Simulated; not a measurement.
# Si4Ir6La2, PBE: a self-consistent calculation at fixed positions

Program: an electronic-structure code (development build), plane waves with its own PAW datasets. The cell is a known structure type with other elements put in, then strained and with its atoms displaced. It was generated, and needn't be a real material.

## Input

Lengths are in Å, energies in eV and positions fractional. Keys for the starting density, mixing and convergence are left out.

```yaml
crystal:
  lattice:
    - [2.984305, 4.83462, -0.175878]
    - [-2.831111, 4.746173, -0.118196]
    - [-0.072356, -0.212978, 7.208262]
  atoms:
    - { symbol: Si, position: [0.318288, 0.333203, 0.007786] }
    - { symbol: Si, position: [0.661589, 0.671848, 0.498272] }
    - { symbol: Si, position: [0.670888, 0.663811, 0.003242] }
    - { symbol: Si, position: [0.340472, 0.323782, 0.504726] }
    - { symbol: Ir, position: [0.481346, 0.505004, 0.240308] }
    - { symbol: Ir, position: [0.482832, 0.990484, 0.745532] }
    - { symbol: Ir, position: [0.998984, 0.48738, 0.24958] }
    - { symbol: Ir, position: [0.526378, 0.476539, 0.755878] }
    - { symbol: Ir, position: [0.510562, 0.007826, 0.250785] }
    - { symbol: Ir, position: [0.987427, 0.509656, 0.75195] }
    - { symbol: La, position: [0.008328, 0.987034, 0.999617] }
    - { symbol: La, position: [0.005652, 0.001823, 0.496937] }
kpoints:
  mp_grid: { grid: [4, 4, 3], shift: [0.5, 0.5, 0.0] }
magnetization:
  spin_polarized: false
scf:
  occupations: { method: fermi_dirac }
  lower_state_search: "off"
hamiltonian:
  pseudopotentials: { kind: paw }
  xc: pbe
basis:
  ecutwfc: 420
```

## Result

- Free energy: -86665.2025 eV per cell, -7222.1002 eV per atom (its zero depends on the PAW datasets)
- Energy extrapolated to zero smearing: -86665.1182 eV per cell
- Valence electrons: 140
- k-points at the start of the run: 24
- Spin: not polarised

Electrons near each atom are the smooth valence density's integral over a sphere (radii in Å: Si 1.40, Ir 1.40, La 1.40). The spheres may overlap, only waves up to 11 Å⁻¹ are summed, and the values aren't ionic charges.

| Atom | Electrons |
|---|---|
| Si 1 | 4.25 |
| Si 2 | 4.09 |
| Si 3 | 4.21 |
| Si 4 | 4.09 |
| Ir 5 | 16.34 |
| Ir 6 | 16.26 |
| Ir 7 | 16.23 |
| Ir 8 | 16.29 |
| Ir 9 | 16.30 |
| Ir 10 | 16.20 |
| La 11 | 8.24 |
| La 12 | 8.24 |

Long-wave Fourier components of the smooth valence density, as its integral over the cell times exp(-iG·r), in electrons:

| h k l | d, Å | Re | Im |
|---|---|---|---|
| 0 0 1 | 7.197 | 1.24 | -0.30 |
| 1 0 0 | 5.035 | -17.7 | 0.57 |
| 0 1 0 | 4.902 | -17.7 | -1.26 |
| 1 1 0 | 4.782 | -17.8 | -1.47 |
| 1 0 -1 | 4.221 | 2.06 | -0.18 |
| 1 1 -1 | 4.098 | -2.69 | 0.42 |
| 0 1 -1 | 4.080 | -1.19 | 0.48 |
| 1 0 1 | 4.037 | -2.52 | -0.12 |
| 0 1 1 | 4.023 | -2.92 | 0.56 |
| 1 1 1 | 3.878 | 5.18 | 0.54 |
| 0 0 2 | 3.599 | -52.5 | -0.98 |
| 1 0 -2 | 2.996 | 25.9 | -2.72 |
| 1 1 -2 | 2.962 | 25.0 | 0.65 |
| 0 1 -2 | 2.922 | 24.8 | 1.34 |

This state isn't known to be the ground state.
